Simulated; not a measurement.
# CsCrP2S7, PBE: a self-consistent calculation at fixed positions

Program: an electronic-structure code (development build), plane waves with its own PAW datasets. The cell is a slab in vacuum. It was generated, and needn't be a real material.

## Input

Lengths are in Å, energies in eV and positions fractional. Keys for the starting density, mixing and convergence are left out.

```yaml
crystal:
  lattice:
    - [6.975793, 0.0, 0.0]
    - [0.224925, -9.828861, 0.0]
    - [0.0, 0.0, 11.348512]
  atoms:
    - { symbol: Cs, position: [0.018604, 0.850211, 0.184729] }
    - { symbol: Cr, position: [0.516656, 0.246876, 0.211473] }
    - { symbol: P, position: [0.576162, 0.61481, 0.050388] }
    - { symbol: P, position: [0.475991, 0.580954, 0.349087] }
    - { symbol: S, position: [0.820403, 0.23236, 0.337679] }
    - { symbol: S, position: [0.243027, 0.245364, 0.056843] }
    - { symbol: S, position: [0.364245, 0.088077, 0.29809] }
    - { symbol: S, position: [0.673707, 0.078836, 0.05592] }
    - { symbol: S, position: [0.737767, 0.41619, 0.077552] }
    - { symbol: S, position: [0.327222, 0.41072, 0.300803] }
    - { symbol: S, position: [0.536569, 0.751387, 0.176185] }
kpoints:
  mp_grid: { grid: [3, 2, 1], shift: [0.0, 0.5, 0.0] }
magnetization:
  spin_polarized: false
scf:
  occupations: { method: fermi_dirac }
  lower_state_search: "off"
hamiltonian:
  pseudopotentials: { kind: paw }
  xc: pbe
basis:
  ecutwfc: 420
```

## Result

- Free energy: -16869.5118 eV per cell, -1533.5920 eV per atom (its zero depends on the PAW datasets)
- Energy extrapolated to zero smearing: -16869.1940 eV per cell
- Valence electrons: 75
- k-points at the start of the run: 3
- Spin: not polarised

Electrons near each atom are the smooth valence density's integral over a sphere (radii in Å: Cs 1.40, Cr 1.40, P 1.39, S 1.32). The spheres may overlap, only waves up to 11 Å⁻¹ are summed, and the values aren't ionic charges.

| Atom | Electrons |
|---|---|
| Cs 1 | 6.67 |
| Cr 2 | 13.28 |
| P 3 | 4.57 |
| P 4 | 4.25 |
| S 5 | 4.91 |
| S 6 | 4.88 |
| S 7 | 5.12 |
| S 8 | 4.91 |
| S 9 | 5.07 |
| S 10 | 5.35 |
| S 11 | 5.39 |

Long-wave Fourier components of the smooth valence density, as its integral over the cell times exp(-iG·r), in electrons:

| h k l | d, Å | Re | Im |
|---|---|---|---|
| 0 0 1 | 11.348 | 20.0 | -52.9 |
| 0 1 0 | 9.829 | -1.43 | -19.0 |
| 0 1 1 | 7.430 | -12.5 | -2.55 |
| 0 1 -1 | 7.430 | 14.9 | -1.89 |
| 1 0 0 | 6.974 | -24.5 | 3.89 |
| 1 0 1 | 5.942 | -5.30 | 24.9 |
| 1 0 -1 | 5.942 | -5.19 | -12.1 |
| 1 1 0 | 5.750 | 6.55 | 9.62 |
| 0 0 2 | 5.674 | -16.1 | -13.1 |
| 1 -1 0 | 5.627 | 6.85 | -11.0 |
| 1 1 1 | 5.129 | 8.72 | -4.84 |
| 1 1 -1 | 5.129 | -13.1 | 6.13 |
| 1 -1 1 | 5.042 | -8.35 | -9.24 |
| 1 -1 -1 | 5.042 | 14.0 | -0.74 |

This state isn't known to be the ground state.
